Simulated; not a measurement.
# S3SeCs2Fe2, r2SCAN +U: a self-consistent calculation at fixed positions

Program: an electronic-structure code (development build), plane waves with its own PAW datasets. The cell is a crystal's, with a point defect. It was generated, and needn't be a real material.

## Input

Lengths are in Å, energies in eV and positions fractional. Keys for the starting density, mixing and convergence are left out.

```yaml
crystal:
  lattice:
    - [0.073003, 0.070884, 5.377143]
    - [7.239986, -0.03074, 0.096036]
    - [3.557795, 5.857598, -2.562607]
  atoms:
    - { symbol: S, position: [0.046506, 0.249734, 0.974884] }
    - { symbol: Se, position: [0.023069, 0.752166, 0.025094] }
    - { symbol: Cs, position: [0.307041, 0.666036, 0.666838] }
    - { symbol: Cs, position: [0.602708, 0.355076, 0.318573] }
    - { symbol: Fe, position: [0.179062, 0.007034, 0.939926] }
    - { symbol: Fe, position: [0.743922, 0.047506, 0.955737] }
    - { symbol: S, position: [0.627048, 0.837007, 0.32146] }
    - { symbol: S, position: [0.267041, 0.16818, 0.628083] }
kpoints:
  mp_grid: { grid: [4, 3, 3], shift: [0.0, 0.5, 0.0] }
magnetization:
  spin_polarized: false
scf:
  occupations: { method: gaussian, width: 0.0594 }
  lower_state_search: "off"
hamiltonian:
  pseudopotentials: { kind: paw }
  xc: r2scan
  hubbard:
    projectors: all-electron-ortho-atomic
    sites: [{ species: Fe, l: d, u_eff: 6.54 }]
basis:
  ecutwfc: 500
```

## Result

- Free energy: -28532.4719 eV per cell, -3566.5590 eV per atom (its zero depends on the PAW datasets)
- Energy extrapolated to zero smearing: -28532.4719 eV per cell
- Valence electrons: 84
- k-points at the start of the run: 19
- Spin: not polarised

Electrons near each atom are the smooth valence density's integral over a sphere (radii in Å: S 1.32, Se 1.40, Cs 1.40, Fe 1.40). The spheres may overlap, only waves up to 11 Å⁻¹ are summed, and the values aren't ionic charges.

| Atom | Electrons |
|---|---|
| S 1 | 5.52 |
| Se 2 | 15.56 |
| Cs 3 | 6.69 |
| Cs 4 | 6.70 |
| Fe 5 | 16.58 |
| Fe 6 | 15.41 |
| S 7 | 5.17 |
| S 8 | 5.31 |

Eigenvalues of the Hubbard occupation matrices (for one spin):

- Fe 5 3d: 0.22 0.51 0.66 0.99 0.99
- Fe 6 3d: 0.13 0.14 0.96 0.99 0.99

Long-wave Fourier components of the smooth valence density, as its integral over the cell times exp(-iG·r), in electrons:

| h k l | d, Å | Re | Im |
|---|---|---|---|
| 0 1 0 | 6.197 | 26.3 | 5.04 |
| 0 1 1 | 6.147 | 29.3 | 14.5 |
| 0 0 1 | 5.907 | 34.5 | 6.52 |
| 1 0 0 | 4.941 | 13.1 | -5.17 |
| 1 0 -1 | 4.844 | 12.6 | -4.26 |
| 1 1 0 | 4.372 | 11.6 | 9.13 |
| 1 -1 -1 | 4.260 | 4.30 | -7.92 |
| 0 2 1 | 3.619 | 23.2 | 1.60 |
| 1 1 1 | 3.541 | 12.5 | 12.7 |
| 1 -1 0 | 3.499 | 2.34 | -7.44 |
| 1 1 -1 | 3.487 | 4.63 | 7.00 |
| 0 1 -1 | 3.472 | 20.4 | -2.81 |
| 0 1 2 | 3.446 | 27.3 | 17.6 |
| 1 -1 -2 | 3.413 | 3.09 | -9.86 |

This state isn't known to be the ground state.
